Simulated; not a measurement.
# PtAl2, PBEsol with spin-orbit coupling: a self-consistent calculation at fixed positions

Program: an electronic-structure code (development build), plane waves with its own PAW datasets. The cell matches entry 9009032 of the Crystallography Open Database, at 0.988 times its volume per atom.

## Input

Lengths are in Å, energies in eV and positions fractional. Keys for the starting density, mixing and convergence are left out.

```yaml
crystal:
  lattice:
    - [0.0, 2.942702, 2.942702]
    - [2.942702, 0.0, 2.942702]
    - [2.942702, 2.942702, 0.0]
  atoms:
    - { symbol: Pt, position: [0.0, 0.0, 0.0] }
    - { symbol: Al, position: [0.25, 0.25, 0.25] }
    - { symbol: Al, position: [0.75, 0.75, 0.75] }
kpoints:
  mp_grid: { grid: [5, 5, 5], shift: [0.0, 0.0, 0.0] }
magnetization:
  noncollinear: true
  spin_orbit: true
scf:
  occupations: { method: fermi_dirac, width: 0.0733 }
hamiltonian:
  pseudopotentials: { kind: paw_fr }
  xc: pbesol
basis:
  ecutwfc: 420
```

## Result

- Free energy: -13469.4286 eV per cell, -4489.8095 eV per atom (its zero depends on the PAW datasets)
- Energy extrapolated to zero smearing: -13469.4156 eV per cell
- Valence electrons: 24
- k-points at the start of the run: 10
- Spin: spinor wavefunctions, with every site's spin moment under 0.01 μB

Electrons near each atom are the smooth valence density's integral over a sphere (radii in Å: Pt 1.40, Al 1.40). The spheres may overlap, only waves up to 11 Å⁻¹ are summed, and the values aren't ionic charges.

| Atom | Electrons |
|---|---|
| Pt 1 | 17.37 |
| Al 2 | 2.34 |
| Al 3 | 2.34 |

Long-wave Fourier components of the smooth valence density, as its integral over the cell times exp(-iG·r), in electrons:

| h k l | d, Å | Re | Im |
|---|---|---|---|
| 0 0 1 | 3.398 | 12.0 | 0.00 |
| 0 1 0 | 3.398 | 12.0 | 0.00 |
| 1 0 0 | 3.398 | 12.0 | 0.00 |
| 1 1 1 | 3.398 | 12.0 | 0.00 |
| 0 1 1 | 2.943 | 9.77 | 0.00 |
| 1 0 1 | 2.943 | 9.77 | 0.00 |
| 1 1 0 | 2.943 | 9.77 | 0.00 |
| 0 1 -1 | 2.081 | 6.52 | 0.00 |
| 1 0 -1 | 2.081 | 6.52 | 0.00 |
| 1 1 2 | 2.081 | 6.52 | 0.00 |
| 1 2 1 | 2.081 | 6.52 | 0.00 |
| 1 -1 0 | 2.081 | 6.52 | 0.00 |
| 2 1 1 | 2.081 | 6.52 | 0.00 |
| 1 1 -1 | 1.774 | 4.91 | 0.00 |

This state isn't known to be the ground state.
